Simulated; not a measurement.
# Br4Li2, r2SCAN: a self-consistent calculation at fixed positions

Program: an electronic-structure code (development build), plane waves with its own PAW datasets. The cell is a known structure type with other elements put in, at an estimated volume. It was generated, and needn't be a real material.

## Input

Lengths are in Å, energies in eV and positions fractional. Keys for the starting density, mixing and convergence are left out.

```yaml
crystal:
  lattice:
    - [0.0, 0.0, 5.624799]
    - [5.651182, 0.0, 0.0]
    - [2.825591, 5.279274, -2.812399]
  atoms:
    - { symbol: Br, position: [0.11501, 0.09919, 0.23002] }
    - { symbol: Br, position: [0.88499, 0.90081, 0.76998] }
    - { symbol: Br, position: [0.38499, 0.32921, 0.76998] }
    - { symbol: Br, position: [0.61501, 0.67079, 0.23002] }
    - { symbol: Li, position: [0.25, 0.0, 0.0] }
    - { symbol: Li, position: [0.75, 0.0, 0.0] }
kpoints:
  mp_grid: { grid: [4, 4, 4], shift: [0.0, 0.0, 0.5] }
magnetization:
  spin_polarized: false
scf:
  occupations: { method: fermi_dirac }
  lower_state_search: "off"
hamiltonian:
  pseudopotentials: { kind: paw }
  xc: r2scan
basis:
  ecutwfc: 500
```

## Result

- Free energy: -11585.2346 eV per cell, -1930.8724 eV per atom (its zero depends on the PAW datasets)
- Energy extrapolated to zero smearing: -11585.0716 eV per cell
- Valence electrons: 34
- k-points at the start of the run: 17
- Spin: not polarised

Electrons near each atom are the smooth valence density's integral over a sphere (radii in Å: Br 1.40, Li 1.40). The spheres may overlap, only waves up to 11 Å⁻¹ are summed, and the values aren't ionic charges.

| Atom | Electrons |
|---|---|
| Br 1 | 6.00 |
| Br 2 | 6.00 |
| Br 3 | 6.00 |
| Br 4 | 6.00 |
| Li 5 | 3.78 |
| Li 6 | 3.78 |

Long-wave Fourier components of the smooth valence density, as its integral over the cell times exp(-iG·r), in electrons:

| h k l | d, Å | Re | Im |
|---|---|---|---|
| 0 0 1 | 5.279 | 7.47 | 0.00 |
| 0 1 0 | 4.982 | 8.12 | 0.00 |
| 0 1 1 | 4.982 | 8.12 | 0.00 |
| 1 1 1 | 3.181 | -12.1 | 0.00 |
| 1 -1 0 | 3.181 | 12.1 | 0.00 |
| 1 1 -1 | 3.181 | 12.1 | 0.00 |
| 1 -1 -2 | 3.181 | -12.1 | 0.00 |
| 0 1 2 | 2.987 | 2.37 | 0.00 |
| 0 1 -1 | 2.987 | 2.37 | 0.00 |
| 0 2 1 | 2.826 | -5.33 | 0.00 |
| 2 0 -1 | 2.812 | 6.25 | 0.00 |
| 0 0 2 | 2.640 | -4.79 | 0.00 |
| 0 2 0 | 2.491 | 2.56 | 0.00 |
| 0 2 2 | 2.491 | 2.56 | 0.00 |

This state isn't known to be the ground state.
